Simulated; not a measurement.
# Cd2Au2S6, r2SCAN: a self-consistent calculation at fixed positions

Program: an electronic-structure code (development build), plane waves with its own PAW datasets. The cell is a known structure type with other elements put in, then strained and with its atoms displaced. It was generated, and needn't be a real material.

## Input

Lengths are in Å, energies in eV and positions fractional. Keys for the starting density, mixing and convergence are left out.

```yaml
crystal:
  lattice:
    - [5.902942, 0.11628, 0.087789]
    - [2.827345, -6.469039, 0.154175]
    - [-0.080503, 0.094735, -5.388092]
  atoms:
    - { symbol: Cd, position: [0.761331, 0.025422, 0.494901] }
    - { symbol: Cd, position: [0.205939, 0.014224, 0.444296] }
    - { symbol: Au, position: [0.491233, 0.978183, 0.999235] }
    - { symbol: Au, position: [0.000948, 0.974975, 0.026647] }
    - { symbol: S, position: [0.624555, 0.7651, 0.717779] }
    - { symbol: S, position: [0.915557, 0.228621, 0.705069] }
    - { symbol: S, position: [0.366594, 0.239068, 0.303842] }
    - { symbol: S, position: [0.159102, 0.758274, 0.259637] }
    - { symbol: S, position: [0.287257, 0.517457, 0.825727] }
    - { symbol: S, position: [0.738563, 0.517623, 0.239193] }
kpoints:
  mp_grid: { grid: [4, 3, 4], shift: [0.5, 0.0, 0.0] }
magnetization:
  spin_polarized: false
scf:
  occupations: { method: fermi_dirac }
  lower_state_search: "off"
hamiltonian:
  pseudopotentials: { kind: paw }
  xc: r2scan
basis:
  ecutwfc: 500
```

## Result

- Free energy: -48289.3345 eV per cell, -4828.9334 eV per atom (its zero depends on the PAW datasets)
- Energy extrapolated to zero smearing: -48289.1697 eV per cell
- Valence electrons: 114
- k-points at the start of the run: 24
- Spin: not polarised

Electrons near each atom are the smooth valence density's integral over a sphere (radii in Å: Cd 1.40, Au 1.40, S 1.32). The spheres may overlap, only waves up to 11 Å⁻¹ are summed, and the values aren't ionic charges.

| Atom | Electrons |
|---|---|
| Cd 1 | 19.06 |
| Cd 2 | 19.49 |
| Au 3 | 18.27 |
| Au 4 | 18.42 |
| S 5 | 5.60 |
| S 6 | 5.54 |
| S 7 | 5.46 |
| S 8 | 6.14 |
| S 9 | 4.81 |
| S 10 | 4.82 |

Long-wave Fourier components of the smooth valence density, as its integral over the cell times exp(-iG·r), in electrons:

| h k l | d, Å | Re | Im |
|---|---|---|---|
| 0 1 0 | 6.520 | 61.0 | 1.53 |
| 1 0 0 | 5.455 | 4.70 | -1.94 |
| 0 0 1 | 5.384 | -3.19 | -9.60 |
| 1 1 0 | 5.296 | 8.24 | -2.54 |
| 0 1 -1 | 4.226 | -4.37 | 17.2 |
| 0 1 1 | 4.081 | -4.42 | 2.16 |
| 1 0 -1 | 3.858 | 2.42 | -0.06 |
| 1 1 -1 | 3.857 | -3.15 | 3.59 |
| 1 0 1 | 3.806 | -13.0 | -7.01 |
| 1 1 1 | 3.699 | -7.14 | -2.91 |
| 1 -1 0 | 3.567 | 5.30 | 1.13 |
| 1 2 0 | 3.435 | 6.10 | -0.51 |
| 0 2 0 | 3.260 | 45.2 | -1.33 |
| 1 -1 1 | 2.988 | -20.3 | -4.77 |

This state isn't known to be the ground state.
